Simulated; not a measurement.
# Be2Mg2O8Li2, a composed functional: a self-consistent calculation at fixed positions

Program: an electronic-structure code (development build), plane waves with its own PAW datasets. The cell is a known structure type with other elements put in, then strained and with its atoms displaced. It was generated, and needn't be a real material.

## Input

Lengths are in Å, energies in eV and positions fractional. Keys for the starting density, mixing and convergence are left out.

```yaml
crystal:
  lattice:
    - [2.563607, 4.171437, -0.006875]
    - [2.62549, -4.211879, 0.135629]
    - [-0.142704, 0.103219, -5.945875]
  atoms:
    - { symbol: Be, position: [0.85356, 0.150847, 0.736718] }
    - { symbol: Be, position: [0.154331, 0.860502, 0.252937] }
    - { symbol: Mg, position: [0.503283, 0.493284, 0.985389] }
    - { symbol: Mg, position: [0.504716, 0.531512, 0.51651] }
    - { symbol: O, position: [0.7497, 0.758127, 0.752265] }
    - { symbol: O, position: [0.26711, 0.241236, 0.230169] }
    - { symbol: O, position: [0.734432, 0.690614, 0.235208] }
    - { symbol: O, position: [0.195722, 0.279292, 0.761085] }
    - { symbol: O, position: [0.223078, 0.736929, 0.47968] }
    - { symbol: O, position: [0.774604, 0.251656, 0.984139] }
    - { symbol: O, position: [0.740068, 0.291812, 0.534047] }
    - { symbol: O, position: [0.253016, 0.739822, 0.021256] }
    - { symbol: Li, position: [0.128058, 0.787307, 0.793743] }
    - { symbol: Li, position: [0.826543, 0.173409, 0.229158] }
kpoints:
  mp_grid: { grid: [4, 4, 3], shift: [0.5, 0.0, 0.5] }
magnetization:
  spin_polarized: false
scf:
  occupations: { method: gaussian, width: 0.14 }
  lower_state_search: "off"
hamiltonian:
  pseudopotentials: { kind: paw }
  xc: { exchange: { b88: 0.85, rpbe: 0.15 }, correlation: lyp }
basis:
  ecutwfc: 420
```

## Result

- Free energy: -9006.0547 eV per cell, -643.2896 eV per atom (its zero depends on the PAW datasets)
- Energy extrapolated to zero smearing: -9005.9746 eV per cell
- Valence electrons: 78
- k-points at the start of the run: 24
- Spin: not polarised

Electrons near each atom are the smooth valence density's integral over a sphere (radii in Å: Be 1.31, Mg 1.40, O 0.95, Li 1.40). The spheres may overlap, only waves up to 11 Å⁻¹ are summed, and the values aren't ionic charges.

| Atom | Electrons |
|---|---|
| Be 1 | 4.57 |
| Be 2 | 3.78 |
| Mg 3 | 10.49 |
| Mg 4 | 10.18 |
| O 5 | 5.69 |
| O 6 | 5.58 |
| O 7 | 5.61 |
| O 8 | 5.68 |
| O 9 | 5.53 |
| O 10 | 5.57 |
| O 11 | 5.53 |
| O 12 | 5.60 |
| Li 13 | 5.00 |
| Li 14 | 4.47 |

Long-wave Fourier components of the smooth valence density, as its integral over the cell times exp(-iG·r), in electrons:

| h k l | d, Å | Re | Im |
|---|---|---|---|
| 0 0 1 | 5.938 | 2.72 | 2.03 |
| 0 1 0 | 4.436 | -18.0 | 1.38 |
| 1 0 0 | 4.381 | -10.6 | 1.07 |
| 1 -1 0 | 4.189 | 12.6 | 0.50 |
| 0 1 -1 | 3.660 | 1.50 | -0.87 |
| 1 0 -1 | 3.565 | 1.67 | -2.27 |
| 1 0 1 | 3.487 | -0.44 | 0.83 |
| 1 -1 1 | 3.479 | -1.85 | 2.02 |
| 0 1 1 | 3.457 | 0.72 | -3.40 |
| 1 -1 -1 | 3.370 | 3.30 | -0.12 |
| 0 0 2 | 2.969 | 8.85 | -1.93 |
| 1 1 0 | 2.592 | 17.5 | -2.92 |
| 0 1 -2 | 2.538 | -12.4 | 0.78 |
| 1 0 -2 | 2.485 | -16.6 | -1.89 |

This state isn't known to be the ground state.
